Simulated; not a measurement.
# O6Se2Ag6N2, a composed functional: a self-consistent calculation at fixed positions

Program: an electronic-structure code (development build), plane waves with its own PAW datasets. The cell is strained, with displaced atoms. It was generated, and needn't be a real material.

## Input

Lengths are in Å, energies in eV and positions fractional. Keys for the starting density, mixing and convergence are left out.

```yaml
crystal:
  lattice:
    - [4.309569, 2.445609, 3.900335]
    - [-4.302381, 2.51775, 3.845823]
    - [0.06607, -4.914845, 3.841816]
  atoms:
    - { symbol: O, position: [0.206208, 0.143657, 0.834947] }
    - { symbol: O, position: [0.833939, 0.199971, 0.109884] }
    - { symbol: O, position: [0.15365, 0.872272, 0.158918] }
    - { symbol: O, position: [0.359302, 0.629848, 0.651876] }
    - { symbol: O, position: [0.617554, 0.685879, 0.299574] }
    - { symbol: O, position: [0.68758, 0.318127, 0.612995] }
    - { symbol: Se, position: [0.01107, 0.003376, 0.019112] }
    - { symbol: Se, position: [0.496877, 0.479222, 0.519977] }
    - { symbol: Ag, position: [0.96979, 0.850962, 0.515792] }
    - { symbol: Ag, position: [0.521361, 0.990081, 0.820355] }
    - { symbol: Ag, position: [0.854183, 0.507676, 0.987847] }
    - { symbol: Ag, position: [0.99355, 0.338398, 0.48688] }
    - { symbol: Ag, position: [0.349058, 0.495144, 0.021778] }
    - { symbol: Ag, position: [0.504479, 0.008375, 0.312178] }
    - { symbol: "N", position: [0.851835, 0.825102, 0.862417] }
    - { symbol: "N", position: [0.371946, 0.358069, 0.380054] }
kpoints:
  mp_grid: { grid: [3, 3, 3], shift: [0.0, 0.0, 0.0] }
magnetization:
  spin_polarized: false
scf:
  occupations: { method: tetrahedron }
  lower_state_search: "off"
hamiltonian:
  pseudopotentials: { kind: paw }
  xc: { exchange: b88, correlation: none }
basis:
  ecutwfc: 420
```

## Result

- Free energy: -60214.9437 eV per cell, -3763.4340 eV per atom (its zero depends on the PAW datasets)
- Valence electrons: 192
- k-points at the start of the run: 14
- Spin: not polarised

Electrons near each atom are the smooth valence density's integral over a sphere (radii in Å: O 0.95, Se 1.40, Ag 1.40, N 1.02). The spheres may overlap, only waves up to 11 Å⁻¹ are summed, and the values aren't ionic charges.

| Atom | Electrons |
|---|---|
| O 1 | 5.60 |
| O 2 | 5.74 |
| O 3 | 6.02 |
| O 4 | 6.04 |
| O 5 | 5.56 |
| O 6 | 5.82 |
| Se 7 | 17.63 |
| Se 8 | 18.84 |
| Ag 9 | 17.89 |
| Ag 10 | 17.96 |
| Ag 11 | 18.11 |
| Ag 12 | 17.98 |
| Ag 13 | 17.83 |
| Ag 14 | 17.96 |
| N 15 | 4.77 |
| N 16 | 5.41 |

Long-wave Fourier components of the smooth valence density, as its integral over the cell times exp(-iG·r), in electrons:

| h k l | d, Å | Re | Im |
|---|---|---|---|
| 0 1 0 | 6.275 | 1.12 | -3.46 |
| 1 0 0 | 6.272 | -2.63 | 4.91 |
| 0 0 1 | 6.210 | 1.32 | -1.25 |
| 1 0 1 | 4.599 | 5.47 | -2.70 |
| 1 1 0 | 4.580 | 5.52 | 1.74 |
| 0 1 1 | 4.525 | 5.78 | 2.82 |
| 0 1 -1 | 4.310 | 7.39 | 5.14 |
| 1 -1 0 | 4.305 | 7.18 | 1.79 |
| 1 0 -1 | 4.248 | 9.12 | -3.30 |
| 1 1 1 | 3.862 | -5.64 | -7.10 |
| 1 -1 1 | 3.574 | 0.01 | -1.68 |
| 1 1 -1 | 3.531 | -0.47 | -2.75 |
| 1 -1 -1 | 3.504 | -4.01 | -2.60 |
| 0 2 0 | 3.137 | 49.4 | 25.5 |

This state isn't known to be the ground state.
